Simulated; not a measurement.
# HCr, RPBE: a self-consistent calculation at fixed positions

Program: an electronic-structure code (development build), plane waves with its own PAW datasets. The system is an isolated atom, molecule or cluster in a periodic box.

## Input

Lengths are in Å, energies in eV and positions fractional. Keys for the starting density, mixing and convergence are left out.

```yaml
crystal:
  lattice:
    - [11.231179, 0.0, 0.0]
    - [0.0, 11.231179, 0.0]
    - [0.0, 0.0, 11.231179]
  atoms:
    - { symbol: H, position: [0.5, 0.5, 0.387101732], spin: 1.0 }
    - { symbol: Cr, position: [0.5, 0.5, 0.612898268], spin: 6.0 }
kpoints:
  mp_grid: { grid: [1, 1, 1], shift: [0.0, 0.0, 0.0] }
magnetization:
  spin_polarized: true
scf:
  occupations: { method: gaussian, width: 0.1056 }
hamiltonian:
  pseudopotentials: { kind: paw }
  xc: rpbe
basis:
  ecutwfc: 420
```

## Result

- Free energy: -3393.4748 eV per cell, -1696.7374 eV per atom (its zero depends on the PAW datasets)
- Energy extrapolated to zero smearing: -3393.4748 eV per cell
- Valence electrons: 15
- k-points at the start of the run: 1
- Spin: collinear
- Total spin moment of the cell: about 5.0 μB

Electrons near each atom are the smooth valence density's integral over a sphere (radii in Å: H 0.66, Cr 1.40). The spheres may overlap, only waves up to 11 Å⁻¹ are summed, and the values aren't ionic charges. The spin moments are the program's own, from other spheres that don't overlap.

| Atom | Electrons | Spin moment, μB |
|---|---|---|
| H 1 | 0.50 | -0.34 |
| Cr 2 | 12.68 | 4.16 |

Long-wave Fourier components of the smooth valence density, as its integral over the cell times exp(-iG·r), in electrons:

| h k l | d, Å | Re | Im |
|---|---|---|---|
| 0 0 1 | 11.231 | -11.1 | 7.83 |
| 0 1 0 | 11.231 | -14.5 | 0.00 |
| 1 0 0 | 11.231 | -14.5 | 0.00 |
| 0 1 1 | 7.942 | 10.7 | -7.60 |
| 0 1 -1 | 7.942 | 10.7 | 7.60 |
| 1 0 1 | 7.942 | 10.7 | -7.60 |
| 1 0 -1 | 7.942 | 10.7 | 7.60 |
| 1 1 0 | 7.942 | 14.0 | 0.00 |
| 1 -1 0 | 7.942 | 14.0 | 0.00 |
| 1 1 1 | 6.484 | -10.3 | 7.39 |
| 1 1 -1 | 6.484 | -10.3 | -7.39 |
| 1 -1 1 | 6.484 | -10.3 | 7.39 |
| 1 -1 -1 | 6.484 | -10.3 | -7.39 |
| 0 0 2 | 5.616 | 2.12 | -11.0 |

This state isn't known to be the ground state.
